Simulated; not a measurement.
# Rh3As3Cr3, r2SCAN: a self-consistent calculation at fixed positions

Program: an electronic-structure code (development build), plane waves with its own PAW datasets. The cell is a crystal's, with a point defect. It was generated, and needn't be a real material.

## Input

Lengths are in Å, energies in eV and positions fractional. Keys for the starting density, mixing and convergence are left out.

```yaml
crystal:
  lattice:
    - [6.305036, 5.7e-05, 0.000425]
    - [-3.152469, 5.464234, -0.004589]
    - [0.000247, -0.002944, 3.673555]
  atoms:
    - { symbol: Rh, position: [0.25935, 0.987603, 0.991442] }
    - { symbol: Rh, position: [0.742641, 0.718511, 0.981094] }
    - { symbol: Rh, position: [0.999531, 0.258977, 0.007036] }
    - { symbol: As, position: [0.563986, 0.973344, 0.477974] }
    - { symbol: Cr, position: [0.419272, 0.407929, 0.476397] }
    - { symbol: Cr, position: [0.025175, 0.587614, 0.509893] }
    - { symbol: Cr, position: [0.003724, 0.99619, 0.487283] }
    - { symbol: As, position: [0.356584, 0.679697, 0.008669] }
    - { symbol: As, position: [0.672995, 0.332113, 0.006122] }
kpoints:
  mp_grid: { grid: [4, 4, 5], shift: [0.0, 0.5, 0.5] }
magnetization:
  spin_polarized: false
scf:
  occupations: { method: fermi_dirac, width: 0.0124 }
  lower_state_search: "off"
hamiltonian:
  pseudopotentials: { kind: paw }
  xc: r2scan
basis:
  ecutwfc: 500
```

## Result

- Free energy: -43983.3824 eV per cell, -4887.0425 eV per atom (its zero depends on the PAW datasets)
- Energy extrapolated to zero smearing: -43983.3799 eV per cell
- Valence electrons: 138
- k-points at the start of the run: 40
- Spin: not polarised

Electrons near each atom are the smooth valence density's integral over a sphere (radii in Å: Rh 1.40, As 1.40, Cr 1.40). The spheres may overlap, only waves up to 11 Å⁻¹ are summed, and the values aren't ionic charges.

| Atom | Electrons |
|---|---|
| Rh 1 | 16.70 |
| Rh 2 | 16.75 |
| Rh 3 | 16.60 |
| As 4 | 14.23 |
| Cr 5 | 13.32 |
| Cr 6 | 13.32 |
| Cr 7 | 13.80 |
| As 8 | 14.88 |
| As 9 | 14.79 |

Long-wave Fourier components of the smooth valence density, as its integral over the cell times exp(-iG·r), in electrons:

| h k l | d, Å | Re | Im |
|---|---|---|---|
| 0 1 0 | 5.464 | 3.30 | 3.47 |
| 1 0 0 | 5.461 | 0.65 | -1.68 |
| 1 -1 0 | 5.461 | 0.99 | -0.51 |
| 0 0 1 | 3.674 | 16.9 | -2.77 |
| 1 1 0 | 3.154 | 5.98 | -10.5 |
| 1 -2 0 | 3.154 | 3.28 | -3.18 |
| 2 -1 0 | 3.152 | 7.26 | 5.78 |
| 0 1 -1 | 3.051 | -2.23 | -0.13 |
| 1 -1 1 | 3.049 | -0.80 | -1.51 |
| 1 0 -1 | 3.049 | -1.82 | 1.11 |
| 1 0 1 | 3.047 | -3.56 | 5.70 |
| 1 -1 -1 | 3.047 | -5.32 | -1.77 |
| 0 1 1 | 3.046 | -7.17 | -1.44 |
| 0 2 0 | 2.732 | 5.01 | 3.33 |

This state isn't known to be the ground state.
